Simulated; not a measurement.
# NbRhF6, PBE +U with spin-orbit coupling: a self-consistent calculation at fixed positions

Program: an electronic-structure code (development build), plane waves with its own PAW datasets. The cell is a known structure type with other elements put in, then strained and with its atoms displaced. It was generated, and needn't be a real material.

## Input

Lengths are in Å, energies in eV and positions fractional. Keys for the starting density, mixing and convergence are left out.

```yaml
crystal:
  lattice:
    - [2.596515, 4.606074, 0.012722]
    - [-2.50913, 4.555623, 0.026614]
    - [-0.041635, -3.033453, 4.584574]
  atoms:
    - { symbol: Nb, position: [0.453428, 0.541976, 0.521323], spin: 1, spin_axis: [-0.00757, -0.55179, 0.83395] }
    - { symbol: Rh, position: [0.969822, 0.015756, 0.956462], spin: 1, spin_axis: [-0.00757, -0.55179, 0.83395] }
    - { symbol: F, position: [0.240105, 0.902547, 0.739764] }
    - { symbol: F, position: [0.642905, 0.246817, 0.763788] }
    - { symbol: F, position: [0.887381, 0.654813, 0.752583] }
    - { symbol: F, position: [0.720383, 0.116595, 0.205583] }
    - { symbol: F, position: [0.3952, 0.795063, 0.276842] }
    - { symbol: F, position: [0.096461, 0.412087, 0.250192] }
kpoints:
  mp_grid: { grid: [4, 4, 4], shift: [0.0, 0.0, 0.5] }
magnetization:
  noncollinear: true
  spin_orbit: true
scf:
  occupations: { method: cold, width: 0.0131 }
hamiltonian:
  pseudopotentials: { kind: paw_fr }
  xc: pbe
  hubbard:
    projectors: all-electron-ortho-atomic
    sites:
      - { species: Nb, l: d, u_eff: 0.88 }
      - { species: Rh, l: d, u_eff: 2.41 }
basis:
  ecutwfc: 420
```

## Result

- Free energy: -15803.9067 eV per cell, -1975.4883 eV per atom (its zero depends on the PAW datasets)
- Energy extrapolated to zero smearing: -15803.9067 eV per cell
- Valence electrons: 72
- k-points at the start of the run: 64
- Spin: spinor wavefunctions
- Total spin moment of the cell: about (-1.7, 0.0, 0.9) μB

Electrons near each atom are the smooth valence density's integral over a sphere (radii in Å: Nb 1.40, Rh 1.40, F 0.96). The spheres may overlap, only waves up to 11 Å⁻¹ are summed, and the values aren't ionic charges. The spin moments are the program's own, under a smooth weight round each atom that overlaps its neighbours', so an atom can show some of a neighbour's spin and they needn't add up to the total.

| Atom | Electrons | Spin moment (x, y, z), μB |
|---|---|---|
| Nb 1 | 11.73 | -0.79, -0.02, 0.41 |
| Rh 2 | 17.36 | -0.45, 0.00, 0.24 |
| F 3 | 6.86 | -0.12, 0.00, 0.07 |
| F 4 | 6.97 | -0.13, 0.00, 0.07 |
| F 5 | 6.79 | -0.09, 0.00, 0.05 |
| F 6 | 6.69 | -0.07, 0.00, 0.04 |
| F 7 | 6.69 | -0.07, 0.00, 0.03 |
| F 8 | 6.74 | -0.12, 0.00, 0.06 |

Eigenvalues of the Hubbard occupation matrices (spin and orbital together):

- Nb 1 4d: 0.13 0.15 0.17 0.21 0.22 0.24 0.24 0.26 0.49 0.94
- Rh 2 4d: 0.23 0.28 0.32 0.73 0.98 0.98 0.98 0.99 0.99 0.99

Long-wave Fourier components of the smooth valence density, as its integral over the cell times exp(-iG·r), in electrons:

| h k l | d, Å | Re | Im |
|---|---|---|---|
| 0 0 1 | 4.598 | 4.77 | 4.95 |
| 1 1 -1 | 4.335 | 5.82 | -4.09 |
| 1 0 0 | 4.274 | 4.70 | 1.44 |
| 0 1 0 | 4.223 | 7.24 | 2.07 |
| 1 1 0 | 3.831 | 22.3 | 1.99 |
| 1 0 -1 | 3.768 | 23.8 | 3.39 |
| 0 1 -1 | 3.708 | 23.6 | -8.93 |
| 1 1 -2 | 2.743 | 10.7 | -1.96 |
| 1 0 1 | 2.736 | 11.5 | 9.80 |
| 0 1 1 | 2.731 | 12.5 | -2.41 |
| 2 1 -1 | 2.643 | 1.95 | 3.32 |
| 1 2 -1 | 2.598 | 0.97 | 1.05 |
| 1 -1 0 | 2.552 | -2.30 | 3.91 |
| 1 1 1 | 2.372 | 2.57 | 8.59 |

This state isn't known to be the ground state.
